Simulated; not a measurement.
# O7InW2FRb, r2SCAN: a self-consistent calculation at fixed positions

Program: an electronic-structure code (development build), plane waves with its own PAW datasets. The cell is a crystal's, with a point defect. It was generated, and needn't be a real material.

## Input

Lengths are in Å, energies in eV and positions fractional. Keys for the starting density, mixing and convergence are left out.

```yaml
crystal:
  lattice:
    - [5.918013, 0.076343, 0.005628]
    - [-2.892892, 5.293112, -0.086693]
    - [0.007322, -0.126011, 7.605669]
  atoms:
    - { symbol: O, position: [0.327065, 0.649381, 0.49214] }
    - { symbol: O, position: [0.678455, 0.336782, 0.494612] }
    - { symbol: In, position: [0.982073, 0.983207, 0.005302] }
    - { symbol: W, position: [0.305737, 0.656524, 0.246456] }
    - { symbol: W, position: [0.686939, 0.345006, 0.740737] }
    - { symbol: O, position: [0.154392, 0.832564, 0.180724] }
    - { symbol: O, position: [0.131404, 0.315664, 0.198092] }
    - { symbol: O, position: [0.675212, 0.81698, 0.191335] }
    - { symbol: O, position: [0.830024, 0.139021, 0.813498] }
    - { symbol: F, position: [0.335091, 0.154227, 0.822471] }
    - { symbol: O, position: [0.836639, 0.675354, 0.810938] }
    - { symbol: Rb, position: [0.996429, 0.988657, 0.480528] }
kpoints:
  mp_grid: { grid: [4, 4, 3], shift: [0.0, 0.0, 0.5] }
magnetization:
  spin_polarized: false
scf:
  occupations: { method: fermi_dirac, width: 0.0946 }
  lower_state_search: "off"
hamiltonian:
  pseudopotentials: { kind: paw }
  xc: r2scan
total_charge: 1
basis:
  ecutwfc: 500
```

## Result

- Free energy: -34481.9793 eV per cell, -2873.4983 eV per atom (its zero depends on the PAW datasets)
- Energy extrapolated to zero smearing: -34481.9793 eV per cell
- Valence electrons: 98
- k-points at the start of the run: 26
- Spin: not polarised

Electrons near each atom are the smooth valence density's integral over a sphere (radii in Å: O 0.95, In 1.40, W 1.40, F 0.96, Rb 1.40). The spheres may overlap, only waves up to 11 Å⁻¹ are summed, and the values aren't ionic charges.

| Atom | Electrons |
|---|---|
| O 1 | 5.57 |
| O 2 | 5.52 |
| In 3 | 11.28 |
| W 4 | 13.21 |
| W 5 | 12.88 |
| O 6 | 5.82 |
| O 7 | 5.70 |
| O 8 | 5.64 |
| O 9 | 5.65 |
| F 10 | 6.73 |
| O 11 | 5.71 |
| Rb 12 | 7.46 |

Long-wave Fourier components of the smooth valence density, as its integral over the cell times exp(-iG·r), in electrons:

| h k l | d, Å | Re | Im |
|---|---|---|---|
| 0 0 1 | 7.603 | 5.40 | -1.44 |
| 0 1 0 | 5.328 | 6.42 | 1.67 |
| 1 0 0 | 5.229 | 10.7 | 1.55 |
| 1 -1 0 | 5.118 | 6.30 | -1.01 |
| 0 1 -1 | 4.431 | -11.4 | 0.63 |
| 1 0 -1 | 4.336 | 35.2 | 2.99 |
| 0 1 1 | 4.298 | 36.6 | 2.34 |
| 1 0 1 | 4.281 | -14.0 | -3.03 |
| 1 -1 1 | 4.281 | 35.6 | -0.84 |
| 1 -1 -1 | 4.211 | -13.0 | -0.29 |
| 0 0 2 | 3.801 | -15.3 | 1.50 |
| 0 1 -2 | 3.143 | 5.13 | -1.22 |
| 1 0 -2 | 3.095 | 12.2 | 1.37 |
| 1 1 0 | 3.080 | 25.0 | 1.99 |

This state isn't known to be the ground state.
